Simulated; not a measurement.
# Rb4Au2Na2O8, a composed functional: a self-consistent calculation at fixed positions

Program: an electronic-structure code (development build), plane waves with its own PAW datasets. The cell is a slab in vacuum. It was generated, and needn't be a real material.

## Input

Lengths are in Å, energies in eV and positions fractional. Keys for the starting density, mixing and convergence are left out.

```yaml
crystal:
  lattice:
    - [5.992196, 0.0, 0.0]
    - [0.061237, -6.015851, 0.0]
    - [0.0, 0.0, 16.746764]
  atoms:
    - { symbol: Rb, position: [0.269078, 0.253551, 0.436252] }
    - { symbol: Rb, position: [0.761246, 0.651895, 0.439042] }
    - { symbol: Rb, position: [0.253184, 0.841178, 0.090538] }
    - { symbol: Rb, position: [0.755083, 0.073619, 0.275493] }
    - { symbol: Au, position: [0.276546, 0.746118, 0.316118] }
    - { symbol: Au, position: [0.733152, 0.195161, 0.053862] }
    - { symbol: Na, position: [0.263363, 0.34323, 0.194052] }
    - { symbol: Na, position: [0.755928, 0.595467, 0.167651] }
    - { symbol: O, position: [0.266701, 0.738938, 0.426048] }
    - { symbol: O, position: [0.748096, 0.13871, 0.448834] }
    - { symbol: O, position: [0.254047, 0.987489, 0.269414] }
    - { symbol: O, position: [0.756739, 0.93458, 0.082523] }
    - { symbol: O, position: [0.020462, 0.58655, 0.27748] }
    - { symbol: O, position: [0.532381, 0.332158, 0.089818] }
    - { symbol: O, position: [0.984804, 0.347354, 0.088894] }
    - { symbol: O, position: [0.468357, 0.575312, 0.269187] }
kpoints:
  mp_grid: { grid: [3, 3, 1], shift: [0.0, 0.0, 0.0] }
magnetization:
  spin_polarized: false
scf:
  occupations: { method: fermi_dirac }
  lower_state_search: "off"
hamiltonian:
  pseudopotentials: { kind: paw }
  xc: { exchange: { slater: 0.74, b88: 0.26 }, correlation: vwn5 }
basis:
  ecutwfc: 420
```

## Result

- Free energy: -46209.9851 eV per cell, -2888.1241 eV per atom (its zero depends on the PAW datasets)
- Energy extrapolated to zero smearing: -46209.7383 eV per cell
- Valence electrons: 140
- k-points at the start of the run: 5
- Spin: not polarised

Electrons near each atom are the smooth valence density's integral over a sphere (radii in Å: Rb 1.40, Au 1.40, Na 1.40, O 0.95). The spheres may overlap, only waves up to 11 Å⁻¹ are summed, and the values aren't ionic charges.

| Atom | Electrons |
|---|---|
| Rb 1 | 7.45 |
| Rb 2 | 7.45 |
| Rb 3 | 7.43 |
| Rb 4 | 7.45 |
| Au 5 | 19.69 |
| Au 6 | 19.99 |
| Na 7 | 8.40 |
| Na 8 | 8.35 |
| O 9 | 5.59 |
| O 10 | 5.36 |
| O 11 | 5.88 |
| O 12 | 5.89 |
| O 13 | 5.56 |
| O 14 | 6.06 |
| O 15 | 5.60 |
| O 16 | 5.77 |

Long-wave Fourier components of the smooth valence density, as its integral over the cell times exp(-iG·r), in electrons:

| h k l | d, Å | Re | Im |
|---|---|---|---|
| 0 0 1 | 16.747 | 9.04 | -90.8 |
| 0 0 2 | 8.373 | -2.38 | -6.70 |
| 0 1 0 | 6.016 | -1.92 | -0.02 |
| 1 0 0 | 5.992 | -5.30 | 0.48 |
| 0 1 1 | 5.662 | 13.2 | -16.4 |
| 0 1 -1 | 5.662 | -6.64 | -28.1 |
| 1 0 1 | 5.642 | -10.9 | 25.9 |
| 1 0 -1 | 5.642 | 11.4 | 19.0 |
| 0 0 3 | 5.582 | 7.02 | -29.6 |
| 0 1 2 | 4.886 | -13.2 | -21.2 |
| 0 1 -2 | 4.886 | 34.6 | -25.4 |
| 1 0 2 | 4.873 | 23.8 | 26.2 |
| 1 0 -2 | 4.873 | -23.2 | 28.3 |
| 1 1 0 | 4.267 | 23.1 | 6.84 |

This state isn't known to be the ground state.
